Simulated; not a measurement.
# Fe2O2, r2SCAN: a self-consistent calculation at fixed positions

Program: an electronic-structure code (development build), plane waves with its own PAW datasets. The cell is a known structure type with other elements put in, at an estimated volume. It was generated, and needn't be a real material.

## Input

Lengths are in Å, energies in eV and positions fractional. Keys for the starting density, mixing and convergence are left out.

```yaml
crystal:
  lattice:
    - [4.40123701, 2.20061851, 2.20061851]
    - [2.20061851, 4.40123701, 2.20061851]
    - [2.20061851, 2.20061851, 4.40123701]
  atoms:
    - { symbol: Fe, position: [0.0, 0.0, 0.0], spin: 4.0 }
    - { symbol: Fe, position: [0.5, 0.5, 0.5], spin: 4.0 }
    - { symbol: O, position: [0.25, 0.25, 0.25] }
    - { symbol: O, position: [0.75, 0.75, 0.75] }
kpoints:
  mp_grid: { grid: [7, 7, 7], shift: [0.0, 0.0, 0.0] }
magnetization:
  spin_polarized: true
scf:
  occupations: { method: fermi_dirac, width: 0.0232 }
hamiltonian:
  pseudopotentials: { kind: paw }
  xc: r2scan
basis:
  ecutwfc: 500
```

## Result

- Free energy: -10108.4591 eV per cell, -2527.1148 eV per atom (its zero depends on the PAW datasets)
- Energy extrapolated to zero smearing: -10108.4574 eV per cell
- Valence electrons: 44
- k-points at the start of the run: 172 (the crystal's symmetry wasn't imposed)
- Spin: collinear
- Total spin moment of the cell: about 8.0 μB

Electrons near each atom are the smooth valence density's integral over a sphere (radii in Å: Fe 1.40, O 0.95). The spheres may overlap, only waves up to 11 Å⁻¹ are summed, and the values aren't ionic charges. The spin moments are the program's own, from other spheres that don't overlap.

| Atom | Electrons | Spin moment, μB |
|---|---|---|
| Fe 1 | 15.29 | 3.54 |
| Fe 2 | 15.29 | 3.54 |
| O 3 | 5.70 | 0.27 |
| O 4 | 5.70 | 0.27 |

Long-wave Fourier components of the smooth valence density, as its integral over the cell times exp(-iG·r), in electrons:

| h k l | d, Å | Re | Im |
|---|---|---|---|
| 2 2 2 | 2.541 | 12.6 | 0.00 |
| 0 1 1 | 2.541 | 12.4 | 0.00 |
| 1 0 1 | 2.541 | 12.6 | 0.00 |
| 1 1 0 | 2.541 | 12.6 | 0.00 |
| 1 1 2 | 2.201 | 25.2 | 0.00 |
| 1 2 1 | 2.201 | 25.2 | 0.00 |
| 2 1 1 | 2.201 | 25.2 | 0.00 |
| 2 3 3 | 1.556 | 16.4 | 0.00 |
| 3 2 3 | 1.556 | 16.7 | 0.00 |
| 3 3 2 | 1.556 | 16.7 | 0.00 |
| 0 1 -1 | 1.556 | 16.7 | 0.00 |
| 1 0 -1 | 1.556 | 16.4 | 0.00 |
| 1 -1 0 | 1.556 | 16.4 | 0.00 |
| 3 3 4 | 1.327 | 7.27 | 0.00 |

This state isn't known to be the ground state.
